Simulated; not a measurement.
# Ho2Si4Ni4C2, PBE +U: a self-consistent calculation at fixed positions

Program: an electronic-structure code (development build), plane waves with its own PAW datasets. The cell is a known structure type with other elements put in, at an estimated volume. It was generated, and needn't be a real material.

## Input

Lengths are in Å, energies in eV and positions fractional. Keys for the starting density, mixing and convergence are left out.

```yaml
crystal:
  lattice:
    - [3.95009311, 0.0, 0.0]
    - [0.0, 3.95009311, 0.0]
    - [0.0, 0.0, 10.40565059]
  atoms:
    - { symbol: Ho, position: [0.0, 0.0, 0.0], spin: 4.0 }
    - { symbol: Ho, position: [0.0, 0.0, 0.5], spin: 4.0 }
    - { symbol: Si, position: [0.5, 0.5, 0.112], spin: 0.0 }
    - { symbol: Si, position: [0.5, 0.5, 0.612], spin: 0.0 }
    - { symbol: Si, position: [0.5, 0.5, 0.388], spin: 0.0 }
    - { symbol: Si, position: [0.5, 0.5, 0.888], spin: 0.0 }
    - { symbol: Ni, position: [0.0, 0.5, 0.25], spin: 2.0 }
    - { symbol: Ni, position: [0.0, 0.5, 0.75], spin: 2.0 }
    - { symbol: Ni, position: [0.5, 0.0, 0.25], spin: 2.0 }
    - { symbol: Ni, position: [0.5, 0.0, 0.75], spin: 2.0 }
    - { symbol: C, position: [0.0, 0.0, 0.25], spin: 0.0 }
    - { symbol: C, position: [0.0, 0.0, 0.75], spin: 0.0 }
kpoints:
  mp_grid: { grid: [5, 5, 2], shift: [0.0, 0.0, 0.0] }
magnetization:
  spin_polarized: true
scf:
  occupations: { method: fermi_dirac }
hamiltonian:
  pseudopotentials: { kind: paw }
  xc: pbe
  hubbard:
    projectors: all-electron-ortho-atomic
    sites:
      - { species: Ho, l: f, u_eff: 2.63 }
      - { species: Ni, l: d, u_eff: 6.42 }
basis:
  ecutwfc: 420
```

## Result

- Free energy: -49032.6272 eV per cell, -4086.0523 eV per atom (its zero depends on the PAW datasets)
- Energy extrapolated to zero smearing: -49032.5350 eV per cell
- Valence electrons: 138
- k-points at the start of the run: 26 (the crystal's symmetry wasn't imposed)
- Spin: collinear
- Total spin moment of the cell: about 7.0 μB

Electrons near each atom are the smooth valence density's integral over a sphere (radii in Å: Ho 1.40, Si 1.40, Ni 1.38, C 1.06). The spheres may overlap, only waves up to 11 Å⁻¹ are summed, and the values aren't ionic charges. The spin moments are the program's own, from other spheres that don't overlap.

| Atom | Electrons | Spin moment, μB |
|---|---|---|
| Ho 1 | 18.89 | 3.76 |
| Ho 2 | 18.89 | 3.76 |
| Si 3 | 3.51 | -0.02 |
| Si 4 | 3.51 | -0.02 |
| Si 5 | 3.51 | -0.02 |
| Si 6 | 3.51 | -0.02 |
| Ni 7 | 18.27 | -0.03 |
| Ni 8 | 18.27 | -0.03 |
| Ni 9 | 18.27 | -0.03 |
| Ni 10 | 18.27 | -0.03 |
| C 11 | 3.73 | -0.12 |
| C 12 | 3.73 | -0.12 |

Long-wave Fourier components of the smooth valence density, as its integral over the cell times exp(-iG·r), in electrons:

| h k l | d, Å | Re | Im |
|---|---|---|---|
| 0 0 2 | 5.203 | -34.8 | 0.00 |
| 0 1 0 | 3.950 | 29.9 | 0.00 |
| 1 0 0 | 3.950 | 29.9 | 0.00 |
| 0 1 2 | 3.146 | 22.0 | 0.00 |
| 0 1 -2 | 3.146 | 22.0 | 0.00 |
| 1 0 2 | 3.146 | 22.0 | 0.00 |
| 1 0 -2 | 3.146 | 22.0 | 0.00 |
| 1 1 0 | 2.793 | -19.7 | 0.00 |
| 1 -1 0 | 2.793 | -19.7 | 0.00 |
| 0 0 4 | 2.601 | 76.2 | 0.00 |
| 1 1 2 | 2.461 | 68.9 | 0.00 |
| 1 1 -2 | 2.461 | 68.9 | 0.00 |
| 1 -1 2 | 2.461 | 68.9 | 0.00 |
| 1 -1 -2 | 2.461 | 68.9 | 0.00 |

This state isn't known to be the ground state. An open f shell has many self-consistent states, and a run often ends in a higher one.
